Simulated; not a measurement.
# Ag4F12Rb4, r2SCAN: a self-consistent calculation at fixed positions

Program: an electronic-structure code (development build), plane waves with its own PAW datasets. The cell is a slab in vacuum. It was generated, and needn't be a real material.

## Input

Lengths are in Å, energies in eV and positions fractional. Keys for the starting density, mixing and convergence are left out.

```yaml
crystal:
  lattice:
    - [6.008372, 0.0, 0.0]
    - [-2.855477, 5.384758, 0.0]
    - [0.0, 0.0, 25.63305481]
  atoms:
    - { symbol: Ag, position: [0.838388, 0.188873, 0.47517936] }
    - { symbol: Ag, position: [0.209832, 0.839888, 0.67405086] }
    - { symbol: Ag, position: [0.164203, 0.871473, 0.3782482] }
    - { symbol: Ag, position: [0.526927, 0.52413, 0.57519541] }
    - { symbol: F, position: [0.306699, 0.705953, 0.32713451] }
    - { symbol: F, position: [0.682963, 0.358399, 0.52650119] }
    - { symbol: F, position: [0.003118, 0.057806, 0.4272287] }
    - { symbol: F, position: [0.346783, 0.673105, 0.6227801] }
    - { symbol: Rb, position: [0.785094, 0.199946, 0.33166472] }
    - { symbol: Rb, position: [0.170355, 0.853019, 0.52663659] }
    - { symbol: Rb, position: [0.487189, 0.532479, 0.42715752] }
    - { symbol: Rb, position: [0.869387, 0.18269, 0.61844409] }
    - { symbol: F, position: [0.767795, 0.677634, 0.32594914] }
    - { symbol: F, position: [0.149869, 0.329633, 0.52190985] }
    - { symbol: F, position: [0.292439, 0.182606, 0.33715437] }
    - { symbol: F, position: [0.666525, 0.834178, 0.52770976] }
    - { symbol: F, position: [0.533874, 0.044293, 0.4291259] }
    - { symbol: F, position: [0.904569, 0.70342, 0.6259261] }
    - { symbol: F, position: [0.988194, 0.556449, 0.42174137] }
    - { symbol: F, position: [0.363022, 0.204245, 0.61901665] }
kpoints:
  mp_grid: { grid: [4, 4, 1], shift: [0.0, 0.5, 0.0] }
magnetization:
  spin_polarized: false
scf:
  occupations: { method: fermi_dirac }
hamiltonian:
  pseudopotentials: { kind: paw }
  xc: r2scan
basis:
  ecutwfc: 500
```

## Result

- Free energy: -53247.2771 eV per cell, -2662.3639 eV per atom (its zero depends on the PAW datasets)
- Energy extrapolated to zero smearing: -53247.1811 eV per cell
- Valence electrons: 196
- k-points at the start of the run: 8
- Spin: not polarised

Electrons near each atom are the smooth valence density's integral over a sphere (radii in Å: Ag 1.40, F 0.96, Rb 1.40). The spheres may overlap, only waves up to 11 Å⁻¹ are summed, and the values aren't ionic charges.

| Atom | Electrons |
|---|---|
| Ag 1 | 18.24 |
| Ag 2 | 18.03 |
| Ag 3 | 18.05 |
| Ag 4 | 18.10 |
| F 5 | 6.62 |
| F 6 | 6.71 |
| F 7 | 6.72 |
| F 8 | 6.73 |
| Rb 9 | 7.45 |
| Rb 10 | 7.45 |
| Rb 11 | 7.45 |
| Rb 12 | 7.45 |
| F 13 | 6.59 |
| F 14 | 6.71 |
| F 15 | 6.65 |
| F 16 | 6.71 |
| F 17 | 6.71 |
| F 18 | 6.73 |
| F 19 | 6.70 |
| F 20 | 6.70 |

Long-wave Fourier components of the smooth valence density, as the integral over the cell of the density times exp(-iG·r), in electrons:

| h k l | d, Å | Re | Im |
|---|---|---|---|
| 0 0 1 | 25.633 | -150 | -4.82 |
| 0 0 2 | 12.816 | 49.7 | 3.66 |
| 0 0 3 | 8.544 | 27.8 | 2.36 |
| 0 0 4 | 6.408 | -39.2 | -6.14 |
| 0 1 0 | 5.385 | 9.32 | 12.4 |
| 1 0 0 | 5.308 | 6.08 | -12.7 |
| 0 1 1 | 5.270 | -11.5 | -8.73 |
| 0 1 -1 | 5.270 | 4.06 | 7.31 |
| 1 0 1 | 5.198 | 4.02 | -7.00 |
| 1 0 -1 | 5.198 | -10.8 | 8.89 |
| 1 -1 0 | 5.185 | -8.56 | -14.4 |
| 0 0 5 | 5.127 | 6.29 | 2.81 |
| 1 -1 1 | 5.082 | 4.91 | 5.88 |
| 1 -1 -1 | 5.082 | 0.63 | 1.18 |

This state isn't known to be the ground state.
